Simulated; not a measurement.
# Sc4Pt6Si4, PBE: a self-consistent calculation at fixed positions

Program: an electronic-structure code (development build), plane waves with its own PAW datasets. The cell is strained, with displaced atoms. It was generated, and needn't be a real material.

## Input

Lengths are in Å, energies in eV and positions fractional. Keys for the starting density, mixing and convergence are left out.

```yaml
crystal:
  lattice:
    - [6.339731, -0.003589, 0.172379]
    - [-0.004908, 9.060435, -0.040075]
    - [0.109486, -0.018617, 4.107018]
  atoms:
    - { symbol: Sc, position: [0.406142, 0.171331, 0.98937] }
    - { symbol: Sc, position: [0.598464, 0.827236, 0.001733] }
    - { symbol: Sc, position: [0.884877, 0.331849, 0.000302] }
    - { symbol: Sc, position: [0.11078, 0.668393, 0.02021] }
    - { symbol: Pt, position: [0.189469, 0.413154, 0.488905] }
    - { symbol: Pt, position: [0.805836, 0.593307, 0.497] }
    - { symbol: Pt, position: [0.69694, 0.088468, 0.500485] }
    - { symbol: Pt, position: [0.31237, 0.912224, 0.489776] }
    - { symbol: Pt, position: [0.994058, 0.005977, 0.992086] }
    - { symbol: Pt, position: [0.498963, 0.502543, 0.982881] }
    - { symbol: Si, position: [0.08296, 0.14989, 0.484095] }
    - { symbol: Si, position: [0.935181, 0.854653, 0.488464] }
    - { symbol: Si, position: [0.573731, 0.353139, 0.497425] }
    - { symbol: Si, position: [0.414692, 0.644462, 0.517778] }
kpoints:
  mp_grid: { grid: [3, 2, 5], shift: [0.5, 0.0, 0.0] }
magnetization:
  spin_polarized: false
scf:
  occupations: { method: fermi_dirac }
  lower_state_search: "off"
hamiltonian:
  pseudopotentials: { kind: paw }
  xc: pbe
basis:
  ecutwfc: 420
```

## Result

- Free energy: -86240.5786 eV per cell, -6160.0413 eV per atom (its zero depends on the PAW datasets)
- Energy extrapolated to zero smearing: -86240.5306 eV per cell
- Valence electrons: 168
- k-points at the start of the run: 16
- Spin: not polarised

Electrons near each atom are the smooth valence density's integral over a sphere (radii in Å: Sc 1.40, Pt 1.40, Si 1.40). The spheres may overlap, only waves up to 11 Å⁻¹ are summed, and the values aren't ionic charges.

| Atom | Electrons |
|---|---|
| Sc 1 | 9.54 |
| Sc 2 | 9.52 |
| Sc 3 | 9.52 |
| Sc 4 | 9.56 |
| Pt 5 | 17.09 |
| Pt 6 | 17.06 |
| Pt 7 | 17.08 |
| Pt 8 | 17.09 |
| Pt 9 | 17.18 |
| Pt 10 | 17.23 |
| Si 11 | 3.75 |
| Si 12 | 3.77 |
| Si 13 | 3.77 |
| Si 14 | 3.82 |

Long-wave Fourier components of the smooth valence density, as its integral over the cell times exp(-iG·r), in electrons:

| h k l | d, Å | Re | Im |
|---|---|---|---|
| 0 1 0 | 9.060 | -0.27 | 0.11 |
| 1 0 0 | 6.333 | -1.04 | 0.92 |
| 1 -1 0 | 5.192 | 2.98 | 1.87 |
| 1 1 0 | 5.189 | 5.03 | 0.16 |
| 0 2 0 | 4.530 | 33.0 | -2.14 |
| 0 0 1 | 4.102 | -3.88 | -0.65 |
| 0 1 -1 | 3.750 | -1.62 | -0.56 |
| 0 1 1 | 3.725 | 0.87 | -0.69 |
| 1 -2 0 | 3.686 | -24.1 | 0.33 |
| 1 2 0 | 3.683 | 25.5 | -1.41 |
| 1 0 1 | 3.531 | -2.59 | -1.72 |
| 1 0 -1 | 3.362 | 0.53 | 2.69 |
| 1 -1 1 | 3.299 | 23.6 | 3.34 |
| 1 1 1 | 3.281 | 25.7 | 2.10 |

This state isn't known to be the ground state.
